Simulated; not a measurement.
# Ag3Mg3Sb3, a composed functional: a self-consistent calculation at fixed positions

Program: an electronic-structure code (development build), plane waves with its own PAW datasets. The cell is a slab in vacuum. It was generated, and needn't be a real material.

## Input

Lengths are in Å, energies in eV and positions fractional. Keys for the starting density, mixing and convergence are left out.

```yaml
crystal:
  lattice:
    - [4.70484, 0.0, 0.0]
    - [2.349729, 4.076529, 0.0]
    - [0.0, 0.0, 27.52237104]
  atoms:
    - { symbol: Ag, position: [0.537635, 0.541997, 0.41598283] }
    - { symbol: Ag, position: [0.869828, 0.883507, 0.55520588] }
    - { symbol: Ag, position: [0.194893, 0.21105, 0.69116033] }
    - { symbol: Mg, position: [0.530717, 0.564031, 0.30883967] }
    - { symbol: Mg, position: [0.901373, 0.864435, 0.44584799] }
    - { symbol: Mg, position: [0.212209, 0.191024, 0.5879556] }
    - { symbol: Sb, position: [0.206697, 0.207709, 0.38033418] }
    - { symbol: Sb, position: [0.539105, 0.550648, 0.51856802] }
    - { symbol: Sb, position: [0.872144, 0.874481, 0.65738149] }
kpoints:
  mp_grid: { grid: [5, 5, 1], shift: [0.0, 0.0, 0.0] }
magnetization:
  spin_polarized: false
scf:
  occupations: { method: fermi_dirac }
  lower_state_search: "off"
hamiltonian:
  pseudopotentials: { kind: paw }
  xc: { exchange: r2scan, correlation: pbe }
efield:
  axis: 3
  dipole_correction: true
basis:
  ecutwfc: 500
```

## Result

- Free energy: -48085.1627 eV per cell, -5342.7959 eV per atom (its zero depends on the PAW datasets)
- Energy extrapolated to zero smearing: -48085.0944 eV per cell
- Valence electrons: 132
- k-points at the start of the run: 13
- Spin: not polarised

Electrons near each atom are the smooth valence density's integral over a sphere (radii in Å: Ag 1.40, Mg 1.40, Sb 1.40). The spheres may overlap, only waves up to 11 Å⁻¹ are summed, and the values aren't ionic charges.

| Atom | Electrons |
|---|---|
| Ag 1 | 18.15 |
| Ag 2 | 18.14 |
| Ag 3 | 17.96 |
| Mg 4 | 8.57 |
| Mg 5 | 8.73 |
| Mg 6 | 8.72 |
| Sb 7 | 13.07 |
| Sb 8 | 13.09 |
| Sb 9 | 13.04 |

Long-wave Fourier components of the smooth valence density, as the integral over the cell of the density times exp(-iG·r), in electrons:

| h k l | d, Å | Re | Im |
|---|---|---|---|
| 0 0 1 | 27.522 | -96.2 | 11.2 |
| 0 0 2 | 13.761 | 23.8 | -6.48 |
| 0 0 3 | 9.174 | 21.2 | -8.62 |
| 0 0 4 | 6.881 | -17.5 | 13.3 |
| 0 0 5 | 5.505 | -0.97 | 2.79 |
| 0 0 6 | 4.587 | -3.06 | -26.4 |
| 0 1 0 | 4.077 | 1.32 | 1.69 |
| 1 0 0 | 4.076 | 1.22 | -1.24 |
| 1 1 0 | 4.074 | 1.50 | -2.15 |
| 0 1 1 | 4.032 | 6.59 | 16.2 |
| 0 1 -1 | 4.032 | -6.62 | -32.1 |
| 1 0 1 | 4.032 | 4.45 | 18.8 |
| 1 0 -1 | 4.032 | -3.42 | -30.4 |
| 1 1 1 | 4.030 | -19.3 | -23.3 |

This state isn't known to be the ground state.
